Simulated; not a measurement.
# TePb2Cl6, PBE: a self-consistent calculation at fixed positions

Program: an electronic-structure code (development build), plane waves with its own PAW datasets. The cell is a known structure type with other elements put in, then strained and with its atoms displaced. It was generated, and needn't be a real material.

## Input

Lengths are in Å, energies in eV and positions fractional. Keys for the starting density, mixing and convergence are left out.

```yaml
crystal:
  lattice:
    - [0.088923, 5.439881, 5.377606]
    - [5.23939, 0.01809, 5.44844]
    - [4.958265, 5.22959, 0.299215]
  atoms:
    - { symbol: Te, position: [0.001708, 0.010061, 0.976944] }
    - { symbol: Pb, position: [0.23709, 0.230974, 0.233205] }
    - { symbol: Pb, position: [0.74106, 0.742403, 0.744724] }
    - { symbol: Cl, position: [0.73898, 0.213077, 0.323879] }
    - { symbol: Cl, position: [0.202783, 0.705895, 0.291589] }
    - { symbol: Cl, position: [0.276951, 0.767135, 0.714538] }
    - { symbol: Cl, position: [0.80922, 0.203102, 0.748604] }
    - { symbol: Cl, position: [0.242648, 0.210259, 0.780341] }
    - { symbol: Cl, position: [0.733135, 0.738166, 0.277755] }
kpoints:
  mp_grid: { grid: [3, 3, 3], shift: [0.5, 0.5, 0.5] }
magnetization:
  spin_polarized: false
scf:
  occupations: { method: fermi_dirac }
  lower_state_search: "off"
hamiltonian:
  pseudopotentials: { kind: paw }
  xc: pbe
basis:
  ecutwfc: 420
```

## Result

- Free energy: -37272.6603 eV per cell, -4141.4067 eV per atom (its zero depends on the PAW datasets)
- Energy extrapolated to zero smearing: -37272.5473 eV per cell
- Valence electrons: 86
- k-points at the start of the run: 14
- Spin: not polarised

Electrons near each atom are the smooth valence density's integral over a sphere (radii in Å: Te 1.40, Pb 1.40, Cl 1.28). The spheres may overlap, only waves up to 11 Å⁻¹ are summed, and the values aren't ionic charges.

| Atom | Electrons |
|---|---|
| Te 1 | 14.03 |
| Pb 2 | 11.70 |
| Pb 3 | 11.69 |
| Cl 4 | 6.12 |
| Cl 5 | 6.14 |
| Cl 6 | 6.15 |
| Cl 7 | 6.28 |
| Cl 8 | 6.22 |
| Cl 9 | 6.12 |

Long-wave Fourier components of the smooth valence density, as its integral over the cell times exp(-iG·r), in electrons:

| h k l | d, Å | Re | Im |
|---|---|---|---|
| 1 1 1 | 6.167 | 13.8 | 0.87 |
| 0 1 0 | 6.150 | 17.4 | -0.28 |
| 1 0 0 | 6.022 | 15.8 | -0.19 |
| 0 0 1 | 5.711 | 8.43 | 2.29 |
| 1 0 1 | 5.319 | 2.46 | -2.57 |
| 1 1 0 | 5.249 | 1.62 | -4.06 |
| 0 1 1 | 5.042 | 2.49 | -0.07 |
| 2 1 1 | 3.824 | 20.3 | 2.49 |
| 1 2 1 | 3.776 | 18.2 | 7.46 |
| 1 -1 0 | 3.733 | 20.5 | 3.25 |
| 0 1 -1 | 3.655 | 19.3 | -7.05 |
| 1 1 2 | 3.589 | 18.8 | 8.01 |
| 1 0 -1 | 3.511 | 18.9 | -3.63 |
| 2 2 1 | 3.253 | 16.4 | 1.60 |

This state isn't known to be the ground state.
